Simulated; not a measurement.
# Ta4O10, LDA: a self-consistent calculation at fixed positions

Program: an electronic-structure code (development build), plane waves with its own PAW datasets. The cell is strained, with displaced atoms. It was generated, and needn't be a real material.

## Input

Lengths are in Å, energies in eV and positions fractional. Keys for the starting density, mixing and convergence are left out.

```yaml
crystal:
  lattice:
    - [6.65052272, 2.28876775, -0.25509161]
    - [6.79677699, -2.67402121, -0.20675291]
    - [1.62598755, 0.01231403, -5.60289272]
  atoms:
    - { symbol: Ta, position: [0.38917259, 0.87815517, 0.72563471] }
    - { symbol: Ta, position: [0.09861193, 0.61518893, 0.76849087] }
    - { symbol: Ta, position: [0.63473661, 0.10730196, 0.24082897] }
    - { symbol: Ta, position: [0.89922963, 0.38011216, 0.24021225] }
    - { symbol: O, position: [0.10878064, 0.88994508, 0.74674991] }
    - { symbol: O, position: [0.89515242, 0.09571947, 0.24257817] }
    - { symbol: O, position: [0.43486198, 0.34806171, 0.99805442] }
    - { symbol: O, position: [0.63699846, 0.58438989, 0.49500473] }
    - { symbol: O, position: [0.5433747, 0.6746786, 0.00175542] }
    - { symbol: O, position: [0.32510301, 0.4413883, 0.53204145] }
    - { symbol: O, position: [0.72733451, 0.86906913, 0.64278336] }
    - { symbol: O, position: [0.1400786, 0.27027597, 0.83810867] }
    - { symbol: O, position: [0.28425258, 0.11259815, 0.35977963] }
    - { symbol: O, position: [0.87603072, 0.71778143, 0.13681943] }
kpoints:
  mp_grid: { grid: [4, 4, 3], shift: [0.5, 0.0, 0.0] }
magnetization:
  spin_polarized: false
scf:
  occupations: { method: gaussian, width: 0.0191 }
  lower_state_search: "off"
hamiltonian:
  pseudopotentials: { kind: paw }
  xc: lda
basis:
  ecutwfc: 420
```

## Result

- Free energy: -44293.6549 eV per cell, -3163.8325 eV per atom (its zero depends on the PAW datasets)
- Energy extrapolated to zero smearing: -44293.6549 eV per cell
- Valence electrons: 112
- k-points at the start of the run: 24
- Spin: not polarised

Electrons near each atom are the smooth valence density's integral over a sphere (radii in Å: Ta 1.40, O 0.95). The spheres may overlap, only waves up to 11 Å⁻¹ are summed, and the values aren't ionic charges.

| Atom | Electrons |
|---|---|
| Ta 1 | 11.93 |
| Ta 2 | 12.40 |
| Ta 3 | 12.02 |
| Ta 4 | 11.45 |
| O 5 | 5.74 |
| O 6 | 5.79 |
| O 7 | 5.80 |
| O 8 | 5.78 |
| O 9 | 5.73 |
| O 10 | 5.91 |
| O 11 | 5.69 |
| O 12 | 5.62 |
| O 13 | 5.68 |
| O 14 | 5.66 |

Long-wave Fourier components of the smooth valence density, as its integral over the cell times exp(-iG·r), in electrons:

| h k l | d, Å | Re | Im |
|---|---|---|---|
| 1 1 0 | 6.384 | -9.58 | 0.34 |
| 0 0 1 | 5.543 | 0.69 | 1.54 |
| 1 1 1 | 5.035 | -0.22 | 1.62 |
| 0 1 0 | 4.719 | -0.43 | 2.49 |
| 1 0 0 | 4.527 | -0.58 | -0.79 |
| 0 1 1 | 3.773 | -27.0 | -2.93 |
| 1 0 1 | 3.755 | 28.6 | 0.48 |
| 1 1 -1 | 3.658 | 1.67 | 3.85 |
| 0 1 -1 | 3.437 | 19.1 | 0.70 |
| 1 2 0 | 3.332 | 5.61 | -1.03 |
| 1 0 -1 | 3.300 | -20.6 | 1.89 |
| 2 2 1 | 3.237 | 3.92 | -0.09 |
| 1 2 1 | 3.198 | 19.1 | -0.01 |
| 2 2 0 | 3.192 | -27.4 | 0.25 |

This state isn't known to be the ground state.
